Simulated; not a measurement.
# Al8C4, a composed functional: a self-consistent calculation at fixed positions

Program: an electronic-structure code (development build), plane waves with its own PAW datasets. The cell is a known structure type with other elements put in, at an estimated volume. It was generated, and needn't be a real material.

## Input

Lengths are in Å, energies in eV and positions fractional. Keys for the starting density, mixing and convergence are left out.

```yaml
crystal:
  lattice:
    - [2.629067, 0.0, 0.0]
    - [0.0, 4.796527, 0.0]
    - [0.0, 0.0, 10.45251]
  atoms:
    - { symbol: Al, position: [0.0, 0.2226, 0.8567] }
    - { symbol: Al, position: [0.5, 0.7774, 0.3567] }
    - { symbol: C, position: [0.0, 0.4922, 0.0066] }
    - { symbol: C, position: [0.5, 0.5078, 0.5066] }
    - { symbol: Al, position: [0.0, 0.8824, 0.1135] }
    - { symbol: Al, position: [0.5, 0.1176, 0.6135] }
    - { symbol: Al, position: [0.0, 0.6161, 0.651] }
    - { symbol: Al, position: [0.5, 0.3839, 0.151] }
    - { symbol: Al, position: [0.0, 0.2745, 0.3945] }
    - { symbol: Al, position: [0.5, 0.7255, 0.8945] }
    - { symbol: C, position: [0.0, 0.8849, 0.5] }
    - { symbol: C, position: [0.5, 0.1151, 0.0] }
kpoints:
  mp_grid: { grid: [7, 4, 2], shift: [0.0, 0.5, 0.5] }
magnetization:
  spin_polarized: false
scf:
  occupations: { method: methfessel_paxton, width: 0.039 }
  lower_state_search: "off"
hamiltonian:
  pseudopotentials: { kind: paw }
  xc: { exchange: rpbe, correlation: lyp }
basis:
  ecutwfc: 420
```

## Result

- Free energy: -5325.8823 eV per cell, -443.8235 eV per atom (its zero depends on the PAW datasets)
- Energy extrapolated to zero smearing: -5325.8821 eV per cell
- Valence electrons: 40
- k-points at the start of the run: 8
- Spin: not polarised

Electrons near each atom are the smooth valence density's integral over a sphere (radii in Å: Al 1.40, C 1.06). The spheres may overlap, only waves up to 11 Å⁻¹ are summed, and the values aren't ionic charges.

| Atom | Electrons |
|---|---|
| Al 1 | 2.83 |
| Al 2 | 2.83 |
| C 3 | 4.01 |
| C 4 | 4.01 |
| Al 5 | 2.71 |
| Al 6 | 2.71 |
| Al 7 | 2.80 |
| Al 8 | 2.80 |
| Al 9 | 2.73 |
| Al 10 | 2.73 |
| C 11 | 4.01 |
| C 12 | 4.01 |

Long-wave Fourier components of the smooth valence density, as its integral over the cell times exp(-iG·r), in electrons:

| h k l | d, Å | Re | Im |
|---|---|---|---|
| 0 0 2 | 5.226 | 13.0 | -0.53 |
| 0 1 0 | 4.796 | -1.63 | 0.00 |
| 0 1 1 | 4.359 | 0.17 | -3.69 |
| 0 1 -1 | 4.359 | -0.17 | -3.69 |
| 0 1 2 | 3.534 | -0.87 | 0.46 |
| 0 1 -2 | 3.534 | -0.87 | -0.46 |
| 0 1 3 | 2.819 | -0.12 | -2.66 |
| 0 1 -3 | 2.819 | 0.12 | -2.66 |
| 0 0 4 | 2.613 | 6.91 | -0.53 |
| 0 2 0 | 2.398 | 3.80 | 0.00 |
| 0 2 1 | 2.337 | 0.24 | -3.07 |
| 0 2 -1 | 2.337 | -0.24 | -3.07 |
| 1 1 0 | 2.305 | 0.00 | 2.06 |
| 1 -1 0 | 2.305 | 0.00 | -2.06 |

This state isn't known to be the ground state.
